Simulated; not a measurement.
# Na2Be2H6, r2SCAN: a self-consistent calculation at fixed positions

Program: an electronic-structure code (development build), plane waves with its own PAW datasets. The cell is strained, with displaced atoms. It was generated, and needn't be a real material.

## Input

Lengths are in Å, energies in eV and positions fractional. Keys for the starting density, mixing and convergence are left out.

```yaml
crystal:
  lattice:
    - [6.937061, 0.091931, -0.019977]
    - [0.045966, 3.299642, 0.044822]
    - [-0.009988, 0.044822, 3.277876]
  atoms:
    - { symbol: Na, position: [0.248633, 0.450639, 0.485283] }
    - { symbol: Na, position: [0.744698, 0.496573, 0.472396] }
    - { symbol: Be, position: [0.992463, 0.986549, 0.038064] }
    - { symbol: Be, position: [0.499271, 0.003267, 0.983129] }
    - { symbol: H, position: [0.965965, 0.03799, 0.479874] }
    - { symbol: H, position: [0.509037, 0.051235, 0.523451] }
    - { symbol: H, position: [0.257423, 0.996602, 0.004807] }
    - { symbol: H, position: [0.746374, 0.975923, 0.001476] }
    - { symbol: H, position: [0.004621, 0.519207, 0.992838] }
    - { symbol: H, position: [0.512458, 0.484129, 0.018261] }
kpoints:
  mp_grid: { grid: [3, 6, 6], shift: [0.5, 0.0, 0.5] }
magnetization:
  spin_polarized: false
scf:
  occupations: { method: fermi_dirac, width: 0.0106 }
  lower_state_search: "off"
hamiltonian:
  pseudopotentials: { kind: paw }
  xc: r2scan
basis:
  ecutwfc: 500
```

## Result

- Free energy: -3260.3905 eV per cell, -326.0390 eV per atom (its zero depends on the PAW datasets)
- Energy extrapolated to zero smearing: -3260.3905 eV per cell
- Valence electrons: 28
- k-points at the start of the run: 54
- Spin: not polarised

Electrons near each atom are the smooth valence density's integral over a sphere (radii in Å: Na 1.40, Be 1.31, H 0.66). The spheres may overlap, only waves up to 11 Å⁻¹ are summed, and the values aren't ionic charges.

| Atom | Electrons |
|---|---|
| Na 1 | 8.40 |
| Na 2 | 8.45 |
| Be 3 | 2.07 |
| Be 4 | 2.11 |
| H 5 | 0.73 |
| H 6 | 0.73 |
| H 7 | 0.70 |
| H 8 | 0.70 |
| H 9 | 0.72 |
| H 10 | 0.72 |

Long-wave Fourier components of the smooth valence density, as its integral over the cell times exp(-iG·r), in electrons:

| h k l | d, Å | Re | Im |
|---|---|---|---|
| 1 0 0 | 6.935 | -0.31 | 0.39 |
| 2 0 0 | 3.467 | -11.0 | -0.39 |
| 0 1 0 | 3.298 | -10.6 | -2.51 |
| 0 0 1 | 3.277 | -10.8 | -2.01 |
| 1 1 0 | 3.010 | -1.85 | 0.18 |
| 1 0 -1 | 2.970 | -0.45 | 0.24 |
| 1 0 1 | 2.955 | 0.65 | -0.38 |
| 1 -1 0 | 2.947 | 2.04 | -0.44 |
| 2 1 0 | 2.423 | 10.8 | 2.48 |
| 2 0 -1 | 2.389 | 11.0 | -1.31 |
| 2 0 1 | 2.374 | 10.9 | 1.79 |
| 2 -1 0 | 2.358 | 10.6 | -0.68 |
| 0 1 1 | 2.357 | 10.4 | 3.96 |
| 3 0 0 | 2.312 | 0.47 | 0.58 |

This state isn't known to be the ground state.
